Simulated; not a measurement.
# Rb2KF6V, PBE: a self-consistent calculation at fixed positions

Program: an electronic-structure code (development build), plane waves with its own PAW datasets. The cell is a slab in vacuum. It was generated, and needn't be a real material.

## Input

Lengths are in Å, energies in eV and positions fractional. Keys for the starting density, mixing and convergence are left out.

```yaml
crystal:
  lattice:
    - [6.456012, 0.0, 0.0]
    - [-3.124306, -5.524979, 0.0]
    - [0.0, 0.0, 21.04085106]
  atoms:
    - { symbol: Rb, position: [0.559444, 0.451177, 0.52998547] }
    - { symbol: Rb, position: [0.2075, 0.792433, 0.40397606] }
    - { symbol: K, position: [0.199438, 0.760132, 0.59602395] }
    - { symbol: F, position: [0.01778, 0.385621, 0.52251831] }
    - { symbol: F, position: [0.165631, 0.274144, 0.41258183] }
    - { symbol: F, position: [0.723318, 0.820236, 0.41177925] }
    - { symbol: F, position: [0.587848, 0.952003, 0.52253281] }
    - { symbol: F, position: [0.019784, 0.949104, 0.52210124] }
    - { symbol: F, position: [0.729592, 0.25621, 0.41247352] }
    - { symbol: V, position: [0.876576, 0.123496, 0.46748653], spin: 2.0 }
kpoints:
  mp_grid: { grid: [3, 3, 1], shift: [0.5, 0.0, 0.0] }
magnetization:
  spin_polarized: true
scf:
  occupations: { method: gaussian, width: 0.0801 }
hamiltonian:
  pseudopotentials: { kind: paw }
  xc: pbe
efield:
  axis: 3
  dipole_correction: true
basis:
  ecutwfc: 420
```

## Result

- Free energy: -15844.8569 eV per cell, -1584.4857 eV per atom (its zero depends on the PAW datasets)
- Energy extrapolated to zero smearing: -15844.8440 eV per cell
- Valence electrons: 82
- k-points at the start of the run: 5
- Spin: collinear
- Total spin moment of the cell: about 1.9 μB

Electrons near each atom are the smooth valence density's integral over a sphere (radii in Å: Rb 1.40, K 1.40, F 0.96, V 1.40). The spheres may overlap, only waves up to 11 Å⁻¹ are summed, and the values aren't ionic charges. The spin moments are the program's own, from other spheres that don't overlap.

| Atom | Electrons | Spin moment, μB |
|---|---|---|
| Rb 1 | 7.43 | 0.00 |
| Rb 2 | 7.42 | 0.00 |
| K 3 | 7.82 | 0.00 |
| F 4 | 6.73 | 0.01 |
| F 5 | 6.66 | 0.01 |
| F 6 | 6.65 | -0.01 |
| F 7 | 6.69 | 0.01 |
| F 8 | 6.68 | 0.00 |
| F 9 | 6.67 | 0.01 |
| V 10 | 12.65 | 1.27 |

Long-wave Fourier components of the smooth valence density, as its integral over the cell times exp(-iG·r), in electrons:

| h k l | d, Å | Re | Im |
|---|---|---|---|
| 0 0 1 | 21.041 | -74.3 | -9.12 |
| 0 0 2 | 10.520 | 54.3 | 14.8 |
| 0 0 3 | 7.014 | -29.2 | -14.5 |
| 1 0 0 | 5.620 | 14.4 | 6.16 |
| 1 -1 0 | 5.529 | -5.65 | 14.5 |
| 0 1 0 | 5.525 | 12.9 | -3.51 |
| 1 0 1 | 5.429 | -8.45 | -9.23 |
| 1 0 -1 | 5.429 | -18.2 | -5.02 |
| 1 -1 1 | 5.347 | 9.27 | -16.4 |
| 1 -1 -1 | 5.347 | -1.00 | -12.1 |
| 0 1 1 | 5.344 | -17.3 | 1.45 |
| 0 1 -1 | 5.344 | -6.83 | 7.81 |
| 0 0 4 | 5.260 | 6.95 | 8.28 |
| 1 0 2 | 4.957 | 2.07 | 13.2 |

This state isn't known to be the ground state.
